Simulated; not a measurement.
# Ti4Pd4, a composed functional: a self-consistent calculation at fixed positions

Program: an electronic-structure code (development build), plane waves with its own PAW datasets. The cell is a slab in vacuum. It was generated, and needn't be a real material.

## Input

Lengths are in Å, energies in eV and positions fractional. Keys for the starting density, mixing and convergence are left out.

```yaml
crystal:
  lattice:
    - [4.479612, 0.0, 0.0]
    - [-0.014613, 3.119496, 0.0]
    - [0.0, 0.0, 23.65149901]
  atoms:
    - { symbol: Ti, position: [0.727469, 0.490979, 0.37067528] }
    - { symbol: Ti, position: [0.22851, 0.407348, 0.46747588] }
    - { symbol: Ti, position: [0.757344, 0.574836, 0.54470956] }
    - { symbol: Ti, position: [0.24911, 0.57493, 0.64061475] }
    - { symbol: Pd, position: [0.30606, 0.032264, 0.35938526] }
    - { symbol: Pd, position: [0.710289, 0.961576, 0.44702421] }
    - { symbol: Pd, position: [0.299884, 0.994722, 0.55113451] }
    - { symbol: Pd, position: [0.762743, 0.961502, 0.63484075] }
kpoints:
  mp_grid: { grid: [4, 6, 1], shift: [0.0, 0.5, 0.0] }
magnetization:
  spin_polarized: false
scf:
  occupations: { method: fermi_dirac, width: 0.014 }
  lower_state_search: "off"
hamiltonian:
  pseudopotentials: { kind: paw }
  xc: { exchange: r2scan, correlation: pbe }
efield:
  axis: 3
  dipole_correction: true
  amplitude: 0.201
basis:
  ecutwfc: 500
```

## Result

- Free energy: -37956.7550 eV per cell, -4744.5944 eV per atom (its zero depends on the PAW datasets)
- Energy extrapolated to zero smearing: -37956.7523 eV per cell
- Valence electrons: 120
- k-points at the start of the run: 12
- Spin: not polarised

Electrons near each atom are the smooth valence density's integral over a sphere (radii in Å: Ti 1.40, Pd 1.40). The spheres may overlap, only waves up to 11 Å⁻¹ are summed, and the values aren't ionic charges.

| Atom | Electrons |
|---|---|
| Ti 1 | 11.12 |
| Ti 2 | 10.99 |
| Ti 3 | 11.07 |
| Ti 4 | 10.82 |
| Pd 5 | 17.38 |
| Pd 6 | 17.72 |
| Pd 7 | 17.73 |
| Pd 8 | 17.46 |

Long-wave Fourier components of the smooth valence density, as its integral over the cell times exp(-iG·r), in electrons:

| h k l | d, Å | Re | Im |
|---|---|---|---|
| 0 0 1 | 23.651 | -95.7 | 0.79 |
| 0 0 2 | 11.826 | 39.6 | -1.23 |
| 0 0 3 | 7.884 | 11.7 | 1.23 |
| 0 0 4 | 5.913 | -30.2 | -0.98 |
| 0 0 5 | 4.730 | 15.3 | 0.78 |
| 1 0 0 | 4.480 | -11.6 | 1.13 |
| 1 0 1 | 4.401 | 5.95 | 3.94 |
| 1 0 -1 | 4.401 | 12.7 | -6.86 |
| 1 0 2 | 4.189 | -2.62 | -5.11 |
| 1 0 -2 | 4.189 | -5.30 | 8.11 |
| 0 0 6 | 3.942 | 10.1 | -0.75 |
| 1 0 3 | 3.895 | 5.38 | 3.08 |
| 1 0 -3 | 3.895 | -7.68 | -2.34 |
| 1 0 4 | 3.571 | -11.8 | -0.92 |

This state isn't known to be the ground state.
